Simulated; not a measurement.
# Cd2O2Cl2, PBE: a self-consistent calculation at fixed positions

Program: an electronic-structure code (development build), plane waves with its own PAW datasets. The cell is a known structure type with other elements put in, then strained and with its atoms displaced. It was generated, and needn't be a real material.

## Input

Lengths are in Å, energies in eV and positions fractional. Keys for the starting density, mixing and convergence are left out.

```yaml
crystal:
  lattice:
    - [3.839785, -0.011304, -0.082415]
    - [-0.009797, 3.201271, -0.057988]
    - [-0.163816, -0.132995, 7.506808]
  atoms:
    - { symbol: Cd, position: [0.959591, 0.534152, 0.098125] }
    - { symbol: Cd, position: [0.482037, 0.997545, 0.871727] }
    - { symbol: O, position: [0.007255, 0.945364, 0.945448] }
    - { symbol: O, position: [0.469456, 0.486244, 0.019101] }
    - { symbol: Cl, position: [0.017777, 0.058416, 0.310777] }
    - { symbol: Cl, position: [0.546164, 0.433582, 0.646862] }
kpoints:
  mp_grid: { grid: [5, 6, 3], shift: [0.0, 0.0, 0.0] }
magnetization:
  spin_polarized: false
scf:
  occupations: { method: fermi_dirac }
  lower_state_search: "off"
hamiltonian:
  pseudopotentials: { kind: paw }
  xc: pbe
basis:
  ecutwfc: 420
```

## Result

- Free energy: -19795.4129 eV per cell, -3299.2355 eV per atom (its zero depends on the PAW datasets)
- Energy extrapolated to zero smearing: -19795.3427 eV per cell
- Valence electrons: 66
- k-points at the start of the run: 46
- Spin: not polarised

Electrons near each atom are the smooth valence density's integral over a sphere (radii in Å: Cd 1.40, O 0.95, Cl 1.28). The spheres may overlap, only waves up to 11 Å⁻¹ are summed, and the values aren't ionic charges.

| Atom | Electrons |
|---|---|
| Cd 1 | 20.03 |
| Cd 2 | 19.88 |
| O 3 | 5.90 |
| O 4 | 5.87 |
| Cl 5 | 6.38 |
| Cl 6 | 6.31 |

Long-wave Fourier components of the smooth valence density, as its integral over the cell times exp(-iG·r), in electrons:

| h k l | d, Å | Re | Im |
|---|---|---|---|
| 0 0 1 | 7.498 | 32.8 | 3.09 |
| 1 0 0 | 3.837 | -0.17 | 1.74 |
| 0 0 2 | 3.749 | 8.56 | 1.58 |
| 1 0 -1 | 3.478 | 0.32 | 23.7 |
| 1 0 1 | 3.357 | 3.99 | -22.7 |
| 0 1 0 | 3.200 | 0.14 | 1.40 |
| 0 1 -1 | 2.982 | -2.01 | -8.70 |
| 0 1 1 | 2.905 | -0.25 | 18.1 |
| 1 0 -2 | 2.742 | -2.94 | 15.7 |
| 1 0 2 | 2.625 | 7.51 | -15.1 |
| 0 0 3 | 2.499 | -1.62 | 0.48 |
| 0 1 -2 | 2.478 | -7.09 | -27.0 |
| 1 -1 0 | 2.466 | -10.0 | -8.36 |
| 1 1 0 | 2.449 | -10.9 | -0.53 |

This state isn't known to be the ground state.
